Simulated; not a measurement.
# CuSbSr2O6, PBE +U: a self-consistent calculation at fixed positions

Program: an electronic-structure code (development build), plane waves with its own PAW datasets. The cell is a known structure type with other elements put in, at an estimated volume. It was generated, and needn't be a real material.

## Input

Lengths are in Å, energies in eV and positions fractional. Keys for the starting density, mixing and convergence are left out.

```yaml
crystal:
  lattice:
    - [0.0, 3.90242589, 3.90242589]
    - [3.90242589, 0.0, 3.90242589]
    - [3.90242589, 3.90242589, 0.0]
  atoms:
    - { symbol: Cu, position: [0.0, 0.0, 0.0], spin: 2.0 }
    - { symbol: Sb, position: [0.5, 0.5, 0.5] }
    - { symbol: Sr, position: [0.25, 0.25, 0.25] }
    - { symbol: Sr, position: [0.75, 0.75, 0.75] }
    - { symbol: O, position: [0.753688354, 0.246311646, 0.246311646] }
    - { symbol: O, position: [0.246311646, 0.753688354, 0.753688354] }
    - { symbol: O, position: [0.246311646, 0.753688354, 0.246311646] }
    - { symbol: O, position: [0.753688354, 0.246311646, 0.753688354] }
    - { symbol: O, position: [0.246311646, 0.246311646, 0.753688354] }
    - { symbol: O, position: [0.753688354, 0.753688354, 0.246311646] }
kpoints:
  mp_grid: { grid: [4, 4, 4], shift: [0.0, 0.0, 0.0] }
magnetization:
  spin_polarized: true
scf:
  occupations: { method: fermi_dirac }
hamiltonian:
  pseudopotentials: { kind: paw }
  xc: pbe
  hubbard:
    projectors: all-electron-ortho-atomic
    sites: [{ species: Cu, l: d, u_eff: 3.17 }]
basis:
  ecutwfc: 420
```

## Result

- Free energy: -23604.1821 eV per cell, -2360.4182 eV per atom (its zero depends on the PAW datasets)
- Energy extrapolated to zero smearing: -23604.1411 eV per cell
- Valence electrons: 90
- k-points at the start of the run: 8
- Spin: collinear
- Total spin moment of the cell: about 0.8 μB

Electrons near each atom are the smooth valence density's integral over a sphere (radii in Å: Cu 1.40, Sb 1.40, Sr 1.40, O 0.95). The spheres may overlap, only waves up to 11 Å⁻¹ are summed, and the values aren't ionic charges. The spin moments are the program's own, from other spheres that don't overlap.

| Atom | Electrons | Spin moment, μB |
|---|---|---|
| Cu 1 | 19.73 | 0.48 |
| Sb 2 | 14.09 | 0.01 |
| Sr 3 | 8.06 | 0.00 |
| Sr 4 | 8.06 | 0.00 |
| O 5 | 5.73 | 0.05 |
| O 6 | 5.73 | 0.05 |
| O 7 | 5.73 | 0.05 |
| O 8 | 5.73 | 0.05 |
| O 9 | 5.73 | 0.05 |
| O 10 | 5.73 | 0.05 |

Eigenvalues of the Hubbard occupation matrices (spin up; spin down):

- Cu 1 3d: 0.91 0.91 1.00 1.00 1.00; 0.69 0.69 1.00 1.00 1.00

Long-wave Fourier components of the smooth valence density, as its integral over the cell times exp(-iG·r), in electrons:

| h k l | d, Å | Re | Im |
|---|---|---|---|
| 0 1 0 | 4.506 | 5.97 | 0.00 |
| 1 0 0 | 4.506 | 5.97 | 0.00 |
| 0 0 1 | 4.506 | 5.97 | 0.00 |
| 1 1 1 | 4.506 | 5.97 | 0.00 |
| 0 1 1 | 3.902 | 24.4 | 0.00 |
| 1 0 1 | 3.902 | 24.4 | 0.00 |
| 1 1 0 | 3.902 | 24.4 | 0.00 |
| 0 1 -1 | 2.759 | 21.7 | 0.00 |
| 1 0 -1 | 2.759 | 21.7 | 0.00 |
| 1 -1 0 | 2.759 | 21.7 | 0.00 |
| 1 1 2 | 2.759 | 21.7 | 0.00 |
| 1 2 1 | 2.759 | 21.7 | 0.00 |
| 2 1 1 | 2.759 | 21.7 | 0.00 |
| 0 1 2 | 2.353 | 5.44 | 0.00 |

This state isn't known to be the ground state.
